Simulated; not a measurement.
# Fe2Sn2Ru3Ni, r2SCAN: a self-consistent calculation at fixed positions

Program: an electronic-structure code (development build), plane waves with its own PAW datasets. The cell is a crystal's, with a point defect. It was generated, and needn't be a real material.

## Input

Lengths are in Å, energies in eV and positions fractional. Keys for the starting density, mixing and convergence are left out.

```yaml
crystal:
  lattice:
    - [-3.047783, -0.061077, 2.934419]
    - [3.124417, 0.05617, 3.011054]
    - [0.117247, 6.158386, -0.004907]
  atoms:
    - { symbol: Fe, position: [0.007867, 0.998938, 0.998602] }
    - { symbol: Fe, position: [0.505461, 0.494849, 0.502238] }
    - { symbol: Sn, position: [0.017409, 0.991624, 0.504372] }
    - { symbol: Sn, position: [0.521489, 0.492646, 0.00969] }
    - { symbol: Ru, position: [0.98853, 0.513645, 0.242396] }
    - { symbol: Ru, position: [0.497688, 0.00346, 0.737836] }
    - { symbol: Ru, position: [0.003193, 0.481229, 0.760443] }
    - { symbol: Ni, position: [0.491414, 0.000933, 0.251756] }
kpoints:
  mp_grid: { grid: [4, 4, 3], shift: [0.5, 0.5, 0.0] }
magnetization:
  spin_polarized: false
scf:
  occupations: { method: gaussian, width: 0.0108 }
  lower_state_search: "off"
hamiltonian:
  pseudopotentials: { kind: paw }
  xc: r2scan
basis:
  ecutwfc: 500
```

## Result

- Free energy: -44562.7167 eV per cell, -5570.3396 eV per atom (its zero depends on the PAW datasets)
- Energy extrapolated to zero smearing: -44562.7167 eV per cell
- Valence electrons: 126
- k-points at the start of the run: 24
- Spin: not polarised

Electrons near each atom are the smooth valence density's integral over a sphere (radii in Å: Fe 1.40, Sn 1.40, Ru 1.40, Ni 1.38). The spheres may overlap, only waves up to 11 Å⁻¹ are summed, and the values aren't ionic charges.

| Atom | Electrons |
|---|---|
| Fe 1 | 15.80 |
| Fe 2 | 15.78 |
| Sn 3 | 12.70 |
| Sn 4 | 12.74 |
| Ru 5 | 15.37 |
| Ru 6 | 15.37 |
| Ru 7 | 15.36 |
| Ni 8 | 17.75 |

Long-wave Fourier components of the smooth valence density, as its integral over the cell times exp(-iG·r), in electrons:

| h k l | d, Å | Re | Im |
|---|---|---|---|
| 0 0 1 | 6.155 | 0.32 | -2.77 |
| 0 1 0 | 4.335 | 3.33 | -1.04 |
| 1 0 0 | 4.227 | -3.22 | -0.32 |
| 0 1 1 | 3.587 | 6.51 | -3.24 |
| 1 0 -1 | 3.530 | 8.31 | -3.11 |
| 0 1 -1 | 3.503 | 1.83 | 2.40 |
| 1 0 1 | 3.440 | 9.32 | 5.63 |
| 1 -1 0 | 3.084 | -3.66 | -5.73 |
| 0 0 2 | 3.078 | -3.43 | -2.48 |
| 1 1 0 | 2.972 | -3.38 | -3.12 |
| 1 -1 -1 | 2.800 | 2.97 | -4.10 |
| 1 -1 1 | 2.716 | -3.30 | 4.22 |
| 1 1 -1 | 2.679 | -0.47 | -5.05 |
| 1 1 1 | 2.674 | 0.04 | 3.61 |

This state isn't known to be the ground state.
